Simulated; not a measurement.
# CoYGe3, PBE: a self-consistent calculation at fixed positions

Program: an electronic-structure code (development build), plane waves with its own PAW datasets. The cell is a known structure type with other elements put in, then strained and with its atoms displaced. It was generated, and needn't be a real material.

## Input

Lengths are in Å, energies in eV and positions fractional. Keys for the starting density, mixing and convergence are left out.

```yaml
crystal:
  lattice:
    - [-0.024912, 4.38292, 0.067515]
    - [4.469277, -0.024912, 0.0256]
    - [2.193052, 2.102177, -4.883428]
  atoms:
    - { symbol: Co, position: [0.990566, 0.023266, 0.001654] }
    - { symbol: "Y", position: [0.333082, 0.328799, 0.337149] }
    - { symbol: Ge, position: [0.779245, 0.77395, 0.446323] }
    - { symbol: Ge, position: [0.61834, 0.09968, 0.777465] }
    - { symbol: Ge, position: [0.105718, 0.589066, 0.796082] }
kpoints:
  mp_grid: { grid: [5, 5, 4], shift: [0.0, 0.0, 0.5] }
magnetization:
  spin_polarized: false
scf:
  occupations: { method: fermi_dirac, width: 0.0115 }
  lower_state_search: "off"
hamiltonian:
  pseudopotentials: { kind: paw }
  xc: pbe
basis:
  ecutwfc: 420
```

## Result

- Free energy: -21861.9229 eV per cell, -4372.3846 eV per atom (its zero depends on the PAW datasets)
- Energy extrapolated to zero smearing: -21861.9216 eV per cell
- Valence electrons: 70
- k-points at the start of the run: 50
- Spin: not polarised

Electrons near each atom are the smooth valence density's integral over a sphere (radii in Å: Co 1.39, Y 1.40, Ge 1.40). The spheres may overlap, only waves up to 11 Å⁻¹ are summed, and the values aren't ionic charges.

| Atom | Electrons |
|---|---|
| Co 1 | 16.95 |
| Y 2 | 8.80 |
| Ge 3 | 13.08 |
| Ge 4 | 12.96 |
| Ge 5 | 12.96 |

Long-wave Fourier components of the smooth valence density, as its integral over the cell times exp(-iG·r), in electrons:

| h k l | d, Å | Re | Im |
|---|---|---|---|
| 0 0 1 | 4.928 | 5.17 | 12.3 |
| 0 1 0 | 4.088 | 12.2 | 2.20 |
| 0 1 1 | 4.052 | 12.4 | -6.83 |
| 1 0 0 | 4.050 | 13.5 | 6.51 |
| 1 0 1 | 3.958 | 12.9 | -4.61 |
| 1 -1 0 | 3.147 | 8.33 | 4.38 |
| 1 1 1 | 3.111 | 8.34 | -2.04 |
| 1 -1 -1 | 2.669 | -1.24 | 27.5 |
| 1 0 -1 | 2.668 | 13.3 | -7.63 |
| 1 1 0 | 2.667 | -3.94 | 23.0 |
| 0 1 -1 | 2.662 | 10.4 | -8.70 |
| 1 -1 1 | 2.635 | -5.40 | -20.8 |
| 0 1 2 | 2.632 | 10.2 | 4.91 |
| 1 1 2 | 2.595 | -2.31 | -25.2 |

This state isn't known to be the ground state.
